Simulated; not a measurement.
# Eu4SiGe3Mg4, PBE: a self-consistent calculation at fixed positions

Program: an electronic-structure code (development build), plane waves with its own PAW datasets. The cell is a crystal's, with a point defect. It was generated, and needn't be a real material.

## Input

Lengths are in Å, energies in eV and positions fractional. Keys for the starting density, mixing and convergence are left out.

```yaml
crystal:
  lattice:
    - [7.737357, 0.111746, -0.085402]
    - [0.067058, 4.622388, 0.03886]
    - [-0.092432, 0.070086, 8.648313]
  atoms:
    - { symbol: Eu, position: [0.018667, 0.270028, 0.679451] }
    - { symbol: Eu, position: [0.472968, 0.750321, 0.185799] }
    - { symbol: Eu, position: [0.533413, 0.285205, 0.804753] }
    - { symbol: Eu, position: [0.974893, 0.751777, 0.318011] }
    - { symbol: Si, position: [0.28041, 0.241677, 0.399868] }
    - { symbol: Ge, position: [0.2247, 0.734827, 0.887008] }
    - { symbol: Ge, position: [0.764292, 0.280832, 0.111625] }
    - { symbol: Ge, position: [0.713567, 0.728642, 0.598762] }
    - { symbol: Mg, position: [0.146985, 0.241328, 0.056679] }
    - { symbol: Mg, position: [0.333486, 0.754622, 0.5683] }
    - { symbol: Mg, position: [0.633633, 0.276411, 0.420046] }
    - { symbol: Mg, position: [0.842602, 0.758624, 0.920472] }
kpoints:
  mp_grid: { grid: [3, 4, 2], shift: [0.5, 0.5, 0.0] }
magnetization:
  spin_polarized: false
scf:
  occupations: { method: fermi_dirac }
  lower_state_search: "off"
hamiltonian:
  pseudopotentials: { kind: paw }
  xc: pbe
basis:
  ecutwfc: 420
```

## Result

- Free energy: -56261.2577 eV per cell, -4688.4381 eV per atom (its zero depends on the PAW datasets)
- Energy extrapolated to zero smearing: -56259.4306 eV per cell
- Valence electrons: 154
- k-points at the start of the run: 12
- Spin: not polarised

Electrons near each atom are the smooth valence density's integral over a sphere (radii in Å: Eu 1.40, Si 1.40, Ge 1.40, Mg 1.40). The spheres may overlap, only waves up to 11 Å⁻¹ are summed, and the values aren't ionic charges.

| Atom | Electrons |
|---|---|
| Eu 1 | 14.71 |
| Eu 2 | 14.72 |
| Eu 3 | 14.71 |
| Eu 4 | 14.69 |
| Si 5 | 3.15 |
| Ge 6 | 12.87 |
| Ge 7 | 12.86 |
| Ge 8 | 12.89 |
| Mg 9 | 8.86 |
| Mg 10 | 8.93 |
| Mg 11 | 8.96 |
| Mg 12 | 8.88 |

Long-wave Fourier components of the smooth valence density, as its integral over the cell times exp(-iG·r), in electrons:

| h k l | d, Å | Re | Im |
|---|---|---|---|
| 0 0 1 | 8.646 | 5.09 | 6.62 |
| 1 0 0 | 7.734 | -0.27 | 10.0 |
| 1 0 -1 | 5.828 | -4.59 | -7.02 |
| 1 0 1 | 5.702 | 7.89 | -6.01 |
| 0 1 0 | 4.620 | -9.43 | 9.95 |
| 0 0 2 | 4.323 | -5.79 | -7.83 |
| 0 1 1 | 4.104 | 7.97 | -10.8 |
| 0 1 -1 | 4.047 | -7.60 | -3.82 |
| 1 1 0 | 4.019 | 12.5 | -5.09 |
| 1 -1 0 | 3.916 | -7.65 | -3.31 |
| 2 0 0 | 3.867 | 0.83 | -6.97 |
| 1 0 -2 | 3.809 | -6.63 | -2.88 |
| 1 0 2 | 3.738 | 10.3 | 2.35 |
| 1 1 1 | 3.649 | 5.62 | -3.02 |

This state isn't known to be the ground state.
